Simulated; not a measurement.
# F6Cs2Rh, PBE: a self-consistent calculation at fixed positions

Program: an electronic-structure code (development build), plane waves with its own PAW datasets. The cell is a known structure type with other elements put in, at an estimated volume. It was generated, and needn't be a real material.

## Input

Lengths are in Å, energies in eV and positions fractional. Keys for the starting density, mixing and convergence are left out.

```yaml
crystal:
  lattice:
    - [5.872825, 0.0, 0.0]
    - [-2.936412, 5.086017, 0.0]
    - [0.0, 0.0, 4.718104]
  atoms:
    - { symbol: F, position: [0.1626, 0.8374, 0.226] }
    - { symbol: F, position: [0.1626, 0.3252, 0.226] }
    - { symbol: F, position: [0.6748, 0.8374, 0.226] }
    - { symbol: F, position: [0.8374, 0.1626, 0.774] }
    - { symbol: F, position: [0.3252, 0.1626, 0.774] }
    - { symbol: F, position: [0.8374, 0.6748, 0.774] }
    - { symbol: Cs, position: [0.3333, 0.6667, 0.7088] }
    - { symbol: Cs, position: [0.6667, 0.3333, 0.2912] }
    - { symbol: Rh, position: [0.0, 0.0, 0.0] }
kpoints:
  mp_grid: { grid: [4, 4, 4], shift: [0.0, 0.0, 0.5] }
magnetization:
  spin_polarized: false
scf:
  occupations: { method: fermi_dirac, width: 0.0777 }
  lower_state_search: "off"
hamiltonian:
  pseudopotentials: { kind: paw }
  xc: pbe
basis:
  ecutwfc: 420
```

## Result

- Free energy: -22597.1374 eV per cell, -2510.7930 eV per atom (its zero depends on the PAW datasets)
- Energy extrapolated to zero smearing: -22597.0411 eV per cell
- Valence electrons: 77
- k-points at the start of the run: 20
- Spin: not polarised

Electrons near each atom are the smooth valence density's integral over a sphere (radii in Å: F 0.96, Cs 1.40, Rh 1.40). The spheres may overlap, only waves up to 11 Å⁻¹ are summed, and the values aren't ionic charges.

| Atom | Electrons |
|---|---|
| F 1 | 6.68 |
| F 2 | 6.68 |
| F 3 | 6.68 |
| F 4 | 6.68 |
| F 5 | 6.68 |
| F 6 | 6.68 |
| Cs 7 | 6.75 |
| Cs 8 | 6.75 |
| Rh 9 | 16.62 |

Long-wave Fourier components of the smooth valence density, as the integral over the cell of the density times exp(-iG·r), in electrons:

| h k l | d, Å | Re | Im |
|---|---|---|---|
| 0 1 0 | 5.086 | 15.6 | 0.00 |
| 1 0 0 | 5.086 | 15.6 | 0.00 |
| 1 -1 0 | 5.086 | 15.6 | 0.00 |
| 0 0 1 | 4.718 | 16.4 | 0.00 |
| 0 1 1 | 3.459 | 16.4 | 0.00 |
| 0 1 -1 | 3.459 | 10.6 | 0.00 |
| 1 0 1 | 3.459 | 10.6 | 0.00 |
| 1 0 -1 | 3.459 | 16.4 | 0.00 |
| 1 -1 1 | 3.459 | 16.4 | 0.00 |
| 1 -1 -1 | 3.459 | 10.6 | 0.00 |
| 1 1 0 | 2.936 | 5.22 | 0.00 |
| 1 -2 0 | 2.936 | 5.22 | 0.00 |
| 2 -1 0 | 2.936 | 5.22 | 0.00 |
| 0 2 0 | 2.543 | -7.72 | 0.00 |

This state isn't known to be the ground state.
